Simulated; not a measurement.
# K2Cl8, PBEsol: a self-consistent calculation at fixed positions

Program: an electronic-structure code (development build), plane waves with its own PAW datasets. The cell is a known structure type with other elements put in, at an estimated volume. It was generated, and needn't be a real material.

## Input

Lengths are in Å, energies in eV and positions fractional. Keys for the starting density, mixing and convergence are left out.

```yaml
crystal:
  lattice:
    - [6.53885, 0.0, 0.0]
    - [0.0, 7.624008, 0.0]
    - [-2.091399, 0.0, 6.056679]
  atoms:
    - { symbol: K, position: [0.5, 0.33737, 0.25] }
    - { symbol: K, position: [0.5, 0.66263, 0.75] }
    - { symbol: Cl, position: [0.2742, 0.6063, 0.0029] }
    - { symbol: Cl, position: [0.7258, 0.6063, 0.4971] }
    - { symbol: Cl, position: [0.7258, 0.3937, 0.9971] }
    - { symbol: Cl, position: [0.2742, 0.3937, 0.5029] }
    - { symbol: Cl, position: [0.2443, 0.1375, 0.0233] }
    - { symbol: Cl, position: [0.7557, 0.1375, 0.4767] }
    - { symbol: Cl, position: [0.7557, 0.8625, 0.9767] }
    - { symbol: Cl, position: [0.2443, 0.8625, 0.5233] }
kpoints:
  mp_grid: { grid: [3, 3, 3], shift: [0.0, 0.5, 0.5] }
magnetization:
  spin_polarized: false
scf:
  occupations: { method: fermi_dirac }
  lower_state_search: "off"
hamiltonian:
  pseudopotentials: { kind: paw }
  xc: pbesol
basis:
  ecutwfc: 420
```

## Result

- Free energy: -11514.2384 eV per cell, -1151.4238 eV per atom (its zero depends on the PAW datasets)
- Energy extrapolated to zero smearing: -11513.7878 eV per cell
- Valence electrons: 74
- k-points at the start of the run: 10
- Spin: not polarised

Electrons near each atom are the smooth valence density's integral over a sphere (radii in Å: K 1.40, Cl 1.28). The spheres may overlap, only waves up to 11 Å⁻¹ are summed, and the values aren't ionic charges.

| Atom | Electrons |
|---|---|
| K 1 | 8.32 |
| K 2 | 8.32 |
| Cl 3 | 5.98 |
| Cl 4 | 5.98 |
| Cl 5 | 5.98 |
| Cl 6 | 5.98 |
| Cl 7 | 5.96 |
| Cl 8 | 5.96 |
| Cl 9 | 5.96 |
| Cl 10 | 5.96 |

Long-wave Fourier components of the smooth valence density, as its integral over the cell times exp(-iG·r), in electrons:

| h k l | d, Å | Re | Im |
|---|---|---|---|
| 0 1 0 | 7.624 | -11.7 | 0.00 |
| 1 0 0 | 6.181 | -17.9 | 0.00 |
| 1 1 0 | 4.801 | 10.2 | 0.00 |
| 1 -1 0 | 4.801 | 10.2 | 0.00 |
| 0 1 1 | 4.742 | -13.7 | 0.00 |
| 0 1 -1 | 4.742 | 13.7 | 0.00 |
| 1 1 -1 | 4.335 | -13.8 | 0.00 |
| 1 -1 -1 | 4.335 | 13.8 | 0.00 |
| 0 2 0 | 3.812 | -4.15 | 0.00 |
| 1 1 1 | 3.369 | 7.12 | 0.00 |
| 1 -1 1 | 3.369 | -7.12 | 0.00 |
| 1 2 0 | 3.244 | 4.22 | 0.00 |
| 1 -2 0 | 3.244 | 4.22 | 0.00 |
| 0 2 1 | 3.226 | 7.11 | 0.00 |

This state isn't known to be the ground state.
